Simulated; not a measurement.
# Sr2H2I2, a composed functional: a self-consistent calculation at fixed positions

Program: an electronic-structure code (development build), plane waves with its own PAW datasets. The cell is strained, with displaced atoms. It was generated, and needn't be a real material.

## Input

Lengths are in Å, energies in eV and positions fractional. Keys for the starting density, mixing and convergence are left out.

```yaml
crystal:
  lattice:
    - [4.42098, -0.04689, 0.021667]
    - [-0.04689, 4.414111, 0.028042]
    - [0.041887, 0.05421, 8.915325]
  atoms:
    - { symbol: Sr, position: [0.985181, 0.487852, 0.197407] }
    - { symbol: Sr, position: [0.520536, 0.064307, 0.805227] }
    - { symbol: H, position: [0.004091, 0.99786, 0.015824] }
    - { symbol: H, position: [0.522626, 0.506245, 0.984027] }
    - { symbol: I, position: [0.935503, 0.504166, 0.698903] }
    - { symbol: I, position: [0.484911, 0.975948, 0.299438] }
kpoints:
  mp_grid: { grid: [4, 4, 2], shift: [0.5, 0.5, 0.0] }
magnetization:
  spin_polarized: false
scf:
  occupations: { method: fermi_dirac }
  lower_state_search: "off"
hamiltonian:
  pseudopotentials: { kind: paw }
  xc: { exchange: { b88: 0.14, rpw86: 0.86 }, correlation: pbe }
basis:
  ecutwfc: 420
```

## Result

- Free energy: -22317.0718 eV per cell, -3719.5120 eV per atom (its zero depends on the PAW datasets)
- Energy extrapolated to zero smearing: -22317.0718 eV per cell
- Valence electrons: 56
- k-points at the start of the run: 16
- Spin: not polarised

Electrons near each atom are the smooth valence density's integral over a sphere (radii in Å: Sr 1.40, H 0.66, I 1.40). The spheres may overlap, only waves up to 11 Å⁻¹ are summed, and the values aren't ionic charges.

| Atom | Electrons |
|---|---|
| Sr 1 | 7.97 |
| Sr 2 | 8.04 |
| H 3 | 0.61 |
| H 4 | 0.61 |
| I 5 | 15.21 |
| I 6 | 15.17 |

Long-wave Fourier components of the smooth valence density, as its integral over the cell times exp(-iG·r), in electrons:

| h k l | d, Å | Re | Im |
|---|---|---|---|
| 0 0 1 | 8.915 | -1.87 | -0.10 |
| 0 0 2 | 4.457 | -29.4 | -0.05 |
| 1 0 0 | 4.420 | -0.99 | 5.54 |
| 0 1 0 | 4.413 | -0.65 | -0.71 |
| 1 0 1 | 3.976 | -5.93 | 10.5 |
| 0 1 1 | 3.975 | 3.40 | -14.4 |
| 1 0 -1 | 3.945 | 6.10 | -11.7 |
| 0 1 -1 | 3.935 | -3.18 | 11.2 |
| 1 -1 0 | 3.157 | -28.0 | -5.35 |
| 0 1 2 | 3.156 | 0.59 | 18.3 |
| 1 0 2 | 3.154 | 3.63 | -21.7 |
| 1 0 -2 | 3.123 | -2.27 | 15.0 |
| 0 1 -2 | 3.116 | 0.14 | -17.5 |
| 1 1 0 | 3.090 | -26.8 | -4.93 |

This state isn't known to be the ground state.
